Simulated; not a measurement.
# Si4Os4H4PtY2, r2SCAN: a self-consistent calculation at fixed positions

Program: an electronic-structure code (development build), plane waves with its own PAW datasets. The cell is a stack of two films. It was generated, and needn't be a real material.

## Input

Lengths are in Å, energies in eV and positions fractional. Keys for the starting density, mixing and convergence are left out.

```yaml
crystal:
  lattice:
    - [4.978516, -0.015495, -0.000868]
    - [-0.224266, -4.945537, -0.070284]
    - [-0.001519, 0.123328, 8.737065]
  atoms:
    - { symbol: Si, position: [0.889201, 0.916944, 0.166276] }
    - { symbol: Si, position: [0.779879, 0.335944, 0.301139] }
    - { symbol: Si, position: [0.403438, 0.19502, 0.074656] }
    - { symbol: Si, position: [0.25325, 0.657303, 0.442321] }
    - { symbol: Os, position: [0.279802, 0.164058, 0.28891] }
    - { symbol: Os, position: [0.458116, 0.638923, 0.179178] }
    - { symbol: Os, position: [0.735917, 0.847019, 0.441259] }
    - { symbol: Os, position: [0.95072, 0.35698, 0.044912] }
    - { symbol: H, position: [0.424251, 0.766807, 0.810992] }
    - { symbol: H, position: [0.240459, 0.97199, 0.583234] }
    - { symbol: H, position: [0.928983, 0.251551, 0.880422] }
    - { symbol: H, position: [0.630549, 0.512619, 0.610661] }
    - { symbol: Pt, position: [0.427636, 0.774588, 0.605411] }
    - { symbol: "Y", position: [0.435782, 0.236058, 0.842898] }
    - { symbol: "Y", position: [0.90655, 0.751777, 0.852708] }
kpoints:
  mp_grid: { grid: [4, 4, 2], shift: [0.5, 0.0, 0.5] }
magnetization:
  spin_polarized: false
scf:
  occupations: { method: fermi_dirac }
  lower_state_search: "off"
hamiltonian:
  pseudopotentials: { kind: paw }
  xc: r2scan
basis:
  ecutwfc: 500
```

## Result

- Free energy: -68453.3574 eV per cell, -4563.5572 eV per atom (its zero depends on the PAW datasets)
- Energy extrapolated to zero smearing: -68453.2488 eV per cell
- Valence electrons: 124
- k-points at the start of the run: 16
- Spin: not polarised

Electrons near each atom are the smooth valence density's integral over a sphere (radii in Å: Si 1.40, Os 1.40, H 0.66, Pt 1.40, Y 1.40). The spheres may overlap, only waves up to 11 Å⁻¹ are summed, and the values aren't ionic charges.

| Atom | Electrons |
|---|---|
| Si 1 | 3.77 |
| Si 2 | 3.69 |
| Si 3 | 5.41 |
| Si 4 | 5.92 |
| Os 5 | 15.32 |
| Os 6 | 14.99 |
| Os 7 | 15.29 |
| Os 8 | 15.37 |
| H 9 | 0.68 |
| H 10 | 0.92 |
| H 11 | 0.83 |
| H 12 | 0.68 |
| Pt 13 | 18.65 |
| Y 14 | 9.41 |
| Y 15 | 8.96 |

Long-wave Fourier components of the smooth valence density, as its integral over the cell times exp(-iG·r), in electrons:

| h k l | d, Å | Re | Im |
|---|---|---|---|
| 0 0 1 | 8.734 | 1.36 | -17.5 |
| 1 0 0 | 4.974 | -18.0 | -4.69 |
| 0 1 0 | 4.945 | 1.15 | 12.7 |
| 0 0 2 | 4.367 | -0.06 | -2.85 |
| 0 1 -1 | 4.356 | -6.48 | -27.3 |
| 1 0 -1 | 4.325 | 21.1 | 0.87 |
| 1 0 1 | 4.319 | 13.0 | 0.69 |
| 0 1 1 | 4.252 | -26.9 | -23.1 |
| 1 -1 0 | 3.583 | 9.00 | 13.5 |
| 1 1 0 | 3.435 | -13.7 | -15.5 |
| 1 -1 1 | 3.338 | 2.28 | -20.8 |
| 0 1 -2 | 3.320 | -12.7 | -5.23 |
| 1 -1 -1 | 3.293 | -12.2 | 2.79 |
| 1 0 -2 | 3.284 | 20.8 | 4.25 |

This state isn't known to be the ground state.
